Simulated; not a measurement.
# NSH, a composed functional: a self-consistent calculation at fixed positions

Program: an electronic-structure code (development build), plane waves with its own PAW datasets. The system is an isolated atom, molecule or cluster in a periodic box.

## Input

Lengths are in Å, energies in eV and positions fractional. Keys for the starting density, mixing and convergence are left out.

```yaml
crystal:
  lattice:
    - [13.448098, 0.0, 0.0]
    - [0.0, 13.437697, 0.0]
    - [0.0, 0.0, 12.646273]
  atoms:
    - { symbol: "N", position: [0.514311085, 0.508809764, 0.469990019] }
    - { symbol: S, position: [0.441967493, 0.44230957, 0.530009981] }
    - { symbol: H, position: [0.558032507, 0.55769043, 0.51056354] }
kpoints:
  mp_grid: { grid: [1, 1, 1], shift: [0.0, 0.0, 0.0] }
magnetization:
  spin_polarized: false
scf:
  occupations: { method: gaussian, width: 0.0141 }
  lower_state_search: "off"
hamiltonian:
  pseudopotentials: { kind: paw }
  xc:
    exchange: { pbe: { weight: 1.0, kappa: 0.706, mu: 0.1011 } }
    correlation: lyp
basis:
  ecutwfc: 420
```

## Result

- Free energy: -1267.1988 eV per cell, -422.3996 eV per atom (its zero depends on the PAW datasets)
- Energy extrapolated to zero smearing: -1267.1988 eV per cell
- Valence electrons: 12
- k-points at the start of the run: 1
- Spin: not polarised

Electrons near each atom are the smooth valence density's integral over a sphere (radii in Å: N 1.02, S 1.32, H 0.66). The spheres may overlap, only waves up to 11 Å⁻¹ are summed, and the values aren't ionic charges.

| Atom | Electrons |
|---|---|
| N 1 | 5.18 |
| S 2 | 5.82 |
| H 3 | 0.95 |

Long-wave Fourier components of the smooth valence density, as its integral over the cell times exp(-iG·r), in electrons:

| h k l | d, Å | Re | Im |
|---|---|---|---|
| 1 0 0 | 13.448 | -11.2 | -1.30 |
| 0 1 0 | 13.438 | -11.2 | -1.47 |
| 0 0 1 | 12.646 | -11.3 | 0.11 |
| 1 1 0 | 9.506 | 9.60 | 2.40 |
| 1 -1 0 | 9.506 | 11.3 | -0.17 |
| 1 0 1 | 9.213 | 10.9 | 1.16 |
| 1 0 -1 | 9.213 | 10.1 | 1.22 |
| 0 1 1 | 9.209 | 10.9 | 1.32 |
| 0 1 -1 | 9.209 | 10.1 | 1.39 |
| 1 1 1 | 7.598 | -9.79 | -2.33 |
| 1 1 -1 | 7.598 | -8.30 | -2.05 |
| 1 -1 1 | 7.598 | -10.6 | 0.23 |
| 1 -1 -1 | 7.598 | -10.5 | 0.09 |
| 2 0 0 | 6.724 | 9.00 | 2.01 |

This state isn't known to be the ground state.
